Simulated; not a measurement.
# NbPd3B, HSE06: a self-consistent calculation at fixed positions

Program: an electronic-structure code (development build), plane waves with its own PAW datasets. The cell is a known structure type with other elements put in, at an estimated volume. It was generated, and needn't be a real material.

## Input

Lengths are in Å, energies in eV and positions fractional. Keys for the starting density, mixing and convergence are left out.

```yaml
crystal:
  lattice:
    - [3.937099, 0.0, 0.0]
    - [0.0, 3.937099, 0.0]
    - [0.0, 0.0, 3.937099]
  atoms:
    - { symbol: Nb, position: [0.0, 0.0, 0.0] }
    - { symbol: Pd, position: [0.0, 0.5, 0.5] }
    - { symbol: Pd, position: [0.5, 0.0, 0.5] }
    - { symbol: Pd, position: [0.5, 0.5, 0.0] }
    - { symbol: B, position: [0.5, 0.5, 0.5] }
kpoints:
  mp_grid: { grid: [3, 3, 3], shift: [0, 0, 0] }
magnetization:
  spin_polarized: false
scf:
  occupations: { method: fermi_dirac }
hamiltonian:
  pseudopotentials: { kind: paw }
  xc: hse06
basis:
  ecutwfc: 420
```

## Result

The hybrid ran on the mesh above. Its free energy and density were then corrected to a 5×5×5 mesh, by adding the change that a PBE run showed between the two meshes.

- Free energy: -25634.3084 eV per cell, -5126.8617 eV per atom (its zero depends on the PAW datasets)
- Valence electrons: 70
- k-points at the start of the run: 4
- Spin: not polarised

Electrons near each atom are the smooth valence density's integral over a sphere (radii in Å: Nb 1.40, Pd 1.40, B 1.15). The spheres may overlap, only waves up to 11 Å⁻¹ are summed, and the values aren't ionic charges.

| Atom | Electrons |
|---|---|
| Nb 1 | 11.24 |
| Pd 2 | 18.08 |
| Pd 3 | 18.08 |
| Pd 4 | 18.08 |
| B 5 | 4.03 |

Long-wave Fourier components of the smooth valence density, as its integral over the cell times exp(-iG·r), in electrons:

| h k l | d, Å | Re | Im |
|---|---|---|---|
| 0 0 1 | 3.937 | -7.11 | 0.00 |
| 0 1 0 | 3.937 | -7.11 | 0.00 |
| 1 0 0 | 3.937 | -7.11 | 0.00 |
| 0 1 1 | 2.784 | -3.68 | 0.00 |
| 0 1 -1 | 2.784 | -3.68 | 0.00 |
| 1 0 1 | 2.784 | -3.68 | 0.00 |
| 1 0 -1 | 2.784 | -3.68 | 0.00 |
| 1 1 0 | 2.784 | -3.68 | 0.00 |
| 1 -1 0 | 2.784 | -3.68 | 0.00 |
| 1 1 1 | 2.273 | 30.2 | 0.00 |
| 1 1 -1 | 2.273 | 30.2 | 0.00 |
| 1 -1 1 | 2.273 | 30.2 | 0.00 |
| 1 -1 -1 | 2.273 | 30.2 | 0.00 |
| 0 0 2 | 1.968 | 25.7 | 0.00 |

This state isn't known to be the ground state.
